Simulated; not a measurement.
# GdPd3B, ωPBEh: a self-consistent calculation at fixed positions

Program: an electronic-structure code (development build), plane waves with its own PAW datasets. The cell matches entry 1511166 of the Crystallography Open Database, at 1.039 times its volume per atom.

## Input

Lengths are in Å, energies in eV and positions fractional. Keys for the starting density, mixing and convergence are left out.

```yaml
crystal:
  lattice:
    - [4.198945, 0.0, 0.0]
    - [0.0, 4.198945, 0.0]
    - [0.0, 0.0, 4.198945]
  atoms:
    - { symbol: Gd, position: [0.0, 0.0, 0.0] }
    - { symbol: Pd, position: [0.0, 0.5, 0.5] }
    - { symbol: Pd, position: [0.5, 0.0, 0.5] }
    - { symbol: Pd, position: [0.5, 0.5, 0.0] }
    - { symbol: B, position: [0.5, 0.5, 0.5] }
kpoints:
  mp_grid: { grid: [3, 3, 3], shift: [0, 0, 0] }
magnetization:
  spin_polarized: false
scf:
  occupations: { method: fermi_dirac }
hamiltonian:
  pseudopotentials: { kind: paw }
  xc: wpbeh
basis:
  ecutwfc: 420
```

## Result

The hybrid ran on the mesh above. Its free energy and density were then corrected to a 4×4×4 mesh, by adding the change that a PBE run showed between the two meshes.

- Free energy: -30396.4288 eV per cell, -6079.2858 eV per atom (its zero depends on the PAW datasets)
- Valence electrons: 75
- Spin: not polarised

Electrons near each atom are the smooth valence density's integral over a sphere (radii in Å: Gd 1.40, Pd 1.40, B 1.15). The spheres may overlap, only waves up to 11 Å⁻¹ are summed, and the values aren't ionic charges.

| Atom | Electrons |
|---|---|
| Gd 1 | 16.05 |
| Pd 2 | 17.64 |
| Pd 3 | 17.64 |
| Pd 4 | 17.64 |
| B 5 | 3.26 |

Long-wave Fourier components of the smooth valence density, as its integral over the cell times exp(-iG·r), in electrons:

| h k l | d, Å | Re | Im |
|---|---|---|---|
| 0 0 1 | 4.199 | -2.94 | 0.00 |
| 0 1 0 | 4.199 | -2.94 | 0.00 |
| 1 0 0 | 4.199 | -2.94 | 0.00 |
| 0 1 1 | 2.969 | 0.25 | 0.00 |
| 0 1 -1 | 2.969 | 0.24 | 0.00 |
| 1 0 1 | 2.969 | 0.24 | 0.00 |
| 1 0 -1 | 2.969 | 0.25 | 0.00 |
| 1 1 0 | 2.969 | 0.24 | 0.00 |
| 1 -1 0 | 2.969 | 0.25 | 0.00 |
| 1 1 1 | 2.424 | 36.3 | 0.00 |
| 1 1 -1 | 2.424 | 36.3 | 0.00 |
| 1 -1 1 | 2.424 | 36.3 | 0.00 |
| 1 -1 -1 | 2.424 | 36.3 | 0.00 |
| 0 0 2 | 2.099 | 31.6 | 0.00 |

This state isn't known to be the ground state.
